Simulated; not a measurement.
# EuSe, PBE: a self-consistent calculation at fixed positions

Program: an electronic-structure code (development build), plane waves with its own PAW datasets. The cell matches entry 1537358 of the Crystallography Open Database, at 1.034 times its volume per atom.

## Input

Lengths are in Å, energies in eV and positions fractional. Keys for the starting density, mixing and convergence are left out.

```yaml
crystal:
  lattice:
    - [0.0, 3.124087, 3.124087]
    - [3.124087, 0.0, 3.124087]
    - [3.124087, 3.124087, 0.0]
  atoms:
    - { symbol: Eu, position: [0.0, 0.0, 0.0] }
    - { symbol: Se, position: [0.5, 0.5, 0.5] }
kpoints:
  mp_grid: { grid: [5, 5, 5], shift: [0.0, 0.0, 0.0] }
magnetization:
  spin_polarized: false
scf:
  occupations: { method: fermi_dirac, width: 0.0562 }
  lower_state_search: "off"
hamiltonian:
  pseudopotentials: { kind: paw }
  xc: pbe
basis:
  ecutwfc: 420
```

## Result

- Free energy: -14232.3585 eV per cell, -7116.1792 eV per atom (its zero depends on the PAW datasets)
- Energy extrapolated to zero smearing: -14232.1314 eV per cell
- Valence electrons: 33
- k-points at the start of the run: 10
- Spin: not polarised

Electrons near each atom are the smooth valence density's integral over a sphere (radii in Å: Eu 1.40, Se 1.40). The spheres may overlap, only waves up to 11 Å⁻¹ are summed, and the values aren't ionic charges.

| Atom | Electrons |
|---|---|
| Eu 1 | 14.71 |
| Se 2 | 15.04 |

Long-wave Fourier components of the smooth valence density, as its integral over the cell times exp(-iG·r), in electrons:

| h k l | d, Å | Re | Im |
|---|---|---|---|
| 0 0 1 | 3.607 | -1.03 | 0.00 |
| 0 1 0 | 3.607 | -1.03 | 0.00 |
| 1 0 0 | 3.607 | -1.03 | 0.00 |
| 1 1 1 | 3.607 | -1.03 | 0.00 |
| 0 1 1 | 3.124 | 21.2 | 0.00 |
| 1 0 1 | 3.124 | 21.2 | 0.00 |
| 1 1 0 | 3.124 | 21.2 | 0.00 |
| 0 1 -1 | 2.209 | 15.5 | 0.00 |
| 1 0 -1 | 2.209 | 15.5 | 0.00 |
| 1 1 2 | 2.209 | 15.5 | 0.00 |
| 1 2 1 | 2.209 | 15.5 | 0.00 |
| 1 -1 0 | 2.209 | 15.5 | 0.00 |
| 2 1 1 | 2.209 | 15.5 | 0.00 |
| 0 1 2 | 1.884 | -1.83 | 0.00 |

A later search on this cell and these settings reached a state 31 meV per atom lower, so the state above isn't the ground state.
